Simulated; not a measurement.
# Li3LaBi2Ca2H2Br2, r2SCAN: a self-consistent calculation at fixed positions

Program: an electronic-structure code (development build), plane waves with its own PAW datasets. The cell is a stack of two films. It was generated, and needn't be a real material.

## Input

Lengths are in Å, energies in eV and positions fractional. Keys for the starting density, mixing and convergence are left out.

```yaml
crystal:
  lattice:
    - [8.340929, -0.060812, 0.034816]
    - [-0.586888, -4.319425, -0.003176]
    - [0.034379, 0.001184, 8.593071]
  atoms:
    - { symbol: Li, position: [0.358752, 0.962255, 0.370911] }
    - { symbol: Li, position: [0.072971, 0.302924, 0.383355] }
    - { symbol: Li, position: [0.340919, 0.397116, 0.159011] }
    - { symbol: La, position: [0.696427, 0.616467, 0.391498] }
    - { symbol: Bi, position: [0.070862, 0.75985, 0.195609] }
    - { symbol: Bi, position: [0.586339, 0.077467, 0.085834] }
    - { symbol: Ca, position: [0.410846, 0.869328, 0.657927] }
    - { symbol: Ca, position: [0.129209, 0.376504, 0.846054] }
    - { symbol: H, position: [0.264186, 0.298825, 0.636161] }
    - { symbol: H, position: [0.258157, 0.860506, 0.848459] }
    - { symbol: Br, position: [0.937573, 0.83008, 0.677757] }
    - { symbol: Br, position: [0.585562, 0.333665, 0.848805] }
kpoints:
  mp_grid: { grid: [2, 4, 2], shift: [0.0, 0.0, 0.5] }
magnetization:
  spin_polarized: false
scf:
  occupations: { method: fermi_dirac }
  lower_state_search: "off"
hamiltonian:
  pseudopotentials: { kind: paw }
  xc: r2scan
basis:
  ecutwfc: 500
```

## Result

- Free energy: -40967.6597 eV per cell, -3413.9716 eV per atom (its zero depends on the PAW datasets)
- Energy extrapolated to zero smearing: -40967.5918 eV per cell
- Valence electrons: 86
- k-points at the start of the run: 8
- Spin: not polarised

Electrons near each atom are the smooth valence density's integral over a sphere (radii in Å: Li 1.40, La 1.40, Bi 1.40, Ca 1.40, H 0.66, Br 1.40). The spheres may overlap, only waves up to 11 Å⁻¹ are summed, and the values aren't ionic charges.

| Atom | Electrons |
|---|---|
| Li 1 | 2.66 |
| Li 2 | 2.60 |
| Li 3 | 2.64 |
| La 4 | 8.10 |
| Bi 5 | 12.95 |
| Bi 6 | 13.07 |
| Ca 7 | 8.46 |
| Ca 8 | 8.35 |
| H 9 | 0.64 |
| H 10 | 0.67 |
| Br 11 | 6.11 |
| Br 12 | 6.32 |

Long-wave Fourier components of the smooth valence density, as its integral over the cell times exp(-iG·r), in electrons:

| h k l | d, Å | Re | Im |
|---|---|---|---|
| 0 0 1 | 8.593 | 7.71 | -4.94 |
| 1 0 0 | 8.273 | -4.31 | -3.33 |
| 1 0 1 | 5.984 | 2.35 | -4.52 |
| 1 0 -1 | 5.936 | -7.52 | 1.91 |
| 0 1 0 | 4.324 | 5.39 | 7.49 |
| 0 0 2 | 4.296 | -13.2 | -7.04 |
| 2 0 0 | 4.136 | 12.9 | -20.0 |
| 1 -1 0 | 4.050 | -11.6 | -9.31 |
| 0 1 -1 | 3.863 | -4.32 | -9.24 |
| 0 1 1 | 3.862 | 9.19 | -12.7 |
| 1 0 2 | 3.825 | -13.1 | 14.1 |
| 1 0 -2 | 3.800 | -9.38 | 4.84 |
| 2 0 1 | 3.739 | -5.25 | -17.2 |
| 2 0 -1 | 3.715 | 17.3 | -15.8 |

This state isn't known to be the ground state.
